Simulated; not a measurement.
# DyPb3, r2SCAN +U: a self-consistent calculation at fixed positions

Program: an electronic-structure code (development build), plane waves with its own PAW datasets. The cell is strained, with displaced atoms. It was generated, and needn't be a real material.

## Input

Lengths are in Å, energies in eV and positions fractional. Keys for the starting density, mixing and convergence are left out.

```yaml
crystal:
  lattice:
    - [4.780796, 0.010607, -0.017902]
    - [0.010607, 4.768741, 0.007021]
    - [-0.017902, 0.007021, 4.778809]
  atoms:
    - { symbol: Dy, position: [0.006674, 0.967435, 0.017909], spin: 5.0 }
    - { symbol: Pb, position: [0.996769, 0.536737, 0.500368] }
    - { symbol: Pb, position: [0.478338, 0.956285, 0.567569] }
    - { symbol: Pb, position: [0.559159, 0.53499, 0.971531] }
kpoints:
  mp_grid: { grid: [4, 4, 4], shift: [0.5, 0.0, 0.5] }
magnetization:
  spin_polarized: true
scf:
  occupations: { method: fermi_dirac }
hamiltonian:
  pseudopotentials: { kind: paw }
  xc: r2scan
  hubbard:
    projectors: all-electron-ortho-atomic
    sites: [{ species: Dy, l: f, u_eff: 6.81 }]
basis:
  ecutwfc: 500
```

## Result

- Free energy: -46380.7007 eV per cell, -11595.1752 eV per atom (its zero depends on the PAW datasets)
- Energy extrapolated to zero smearing: -46380.6616 eV per cell
- Valence electrons: 62
- k-points at the start of the run: 32
- Spin: collinear
- Total spin moment of the cell: about 5.3 μB

Electrons near each atom are the smooth valence density's integral over a sphere (radii in Å: Dy 1.40, Pb 1.40). The spheres may overlap, only waves up to 11 Å⁻¹ are summed, and the values aren't ionic charges. The spin moments are the program's own, from other spheres that don't overlap.

| Atom | Electrons | Spin moment, μB |
|---|---|---|
| Dy 1 | 17.72 | 5.15 |
| Pb 2 | 12.16 | 0.01 |
| Pb 3 | 12.19 | 0.00 |
| Pb 4 | 12.20 | 0.01 |

Eigenvalues of the Hubbard occupation matrices (spin up; spin down):

- Dy 1 4f: 1.00 1.00 1.00 1.00 1.00 1.00 1.00; 0.00 0.00 0.00 0.01 0.01 1.00 1.00

Long-wave Fourier components of the smooth valence density, as its integral over the cell times exp(-iG·r), in electrons:

| h k l | d, Å | Re | Im |
|---|---|---|---|
| 1 0 0 | 4.781 | 6.17 | 1.97 |
| 0 0 1 | 4.779 | 6.03 | 4.50 |
| 0 1 0 | 4.769 | 5.15 | 10.9 |
| 1 0 -1 | 3.393 | 4.91 | 9.65 |
| 1 1 0 | 3.384 | 4.23 | -4.03 |
| 0 1 1 | 3.381 | 4.80 | 0.98 |
| 0 1 -1 | 3.370 | 6.67 | 0.18 |
| 1 -1 0 | 3.369 | 4.83 | -5.53 |
| 1 0 1 | 3.367 | 4.64 | -2.95 |
| 1 1 -1 | 2.766 | 27.4 | 2.09 |
| 1 -1 -1 | 2.763 | 31.3 | -0.17 |
| 1 1 1 | 2.757 | 31.4 | -3.63 |
| 1 -1 1 | 2.744 | 30.0 | -5.88 |
| 2 0 0 | 2.390 | 25.5 | -2.91 |

A later search on this cell and these settings reached a lower state, so the state above isn't the ground state. An open f shell has many self-consistent states, and a run often ends in a higher one.
